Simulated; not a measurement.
# PtNb, a composed functional: a self-consistent calculation at fixed positions

Program: an electronic-structure code (development build), plane waves with its own PAW datasets. The cell is a known structure type with other elements put in, at an estimated volume. It was generated, and needn't be a real material.

## Input

Lengths are in Å, energies in eV and positions fractional. Keys for the starting density, mixing and convergence are left out.

```yaml
crystal:
  lattice:
    - [2.934537, 0.0, 0.0]
    - [0.0, 2.934537, 0.0]
    - [0.0, 0.0, 3.596447]
  atoms:
    - { symbol: Pt, position: [0.0, 0.0, 0.0] }
    - { symbol: Nb, position: [0.5, 0.5, 0.5] }
kpoints:
  mp_grid: { grid: [6, 6, 5], shift: [0.5, 0.5, 0.5] }
magnetization:
  spin_polarized: false
scf:
  occupations: { method: cold, width: 0.0259 }
  lower_state_search: "off"
hamiltonian:
  pseudopotentials: { kind: paw }
  xc: { exchange: rpw86, correlation: pbe }
basis:
  ecutwfc: 420
```

## Result

- Free energy: -17194.1208 eV per cell, -8597.0604 eV per atom (its zero depends on the PAW datasets)
- Energy extrapolated to zero smearing: -17194.1207 eV per cell
- Valence electrons: 31
- k-points at the start of the run: 18
- Spin: not polarised

Electrons near each atom are the smooth valence density's integral over a sphere (radii in Å: Pt 1.40, Nb 1.40). The spheres may overlap, only waves up to 11 Å⁻¹ are summed, and the values aren't ionic charges.

| Atom | Electrons |
|---|---|
| Pt 1 | 17.31 |
| Nb 2 | 11.61 |

Long-wave Fourier components of the smooth valence density, as the integral over the cell of the density times exp(-iG·r), in electrons:

| h k l | d, Å | Re | Im |
|---|---|---|---|
| 0 0 1 | 3.596 | 4.36 | 0.00 |
| 0 1 0 | 2.934 | 4.03 | 0.00 |
| 1 0 0 | 2.934 | 4.03 | 0.00 |
| 0 1 1 | 2.274 | 12.4 | 0.00 |
| 0 1 -1 | 2.274 | 12.4 | 0.00 |
| 1 0 1 | 2.274 | 12.4 | 0.00 |
| 1 0 -1 | 2.274 | 12.4 | 0.00 |
| 1 1 0 | 2.075 | 10.7 | 0.00 |
| 1 -1 0 | 2.075 | 10.7 | 0.00 |
| 0 0 2 | 1.798 | 8.13 | 0.00 |
| 1 1 1 | 1.797 | 2.18 | 0.00 |
| 1 1 -1 | 1.797 | 2.18 | 0.00 |
| 1 -1 1 | 1.797 | 2.18 | 0.00 |
| 1 -1 -1 | 1.797 | 2.18 | 0.00 |

This state isn't known to be the ground state.
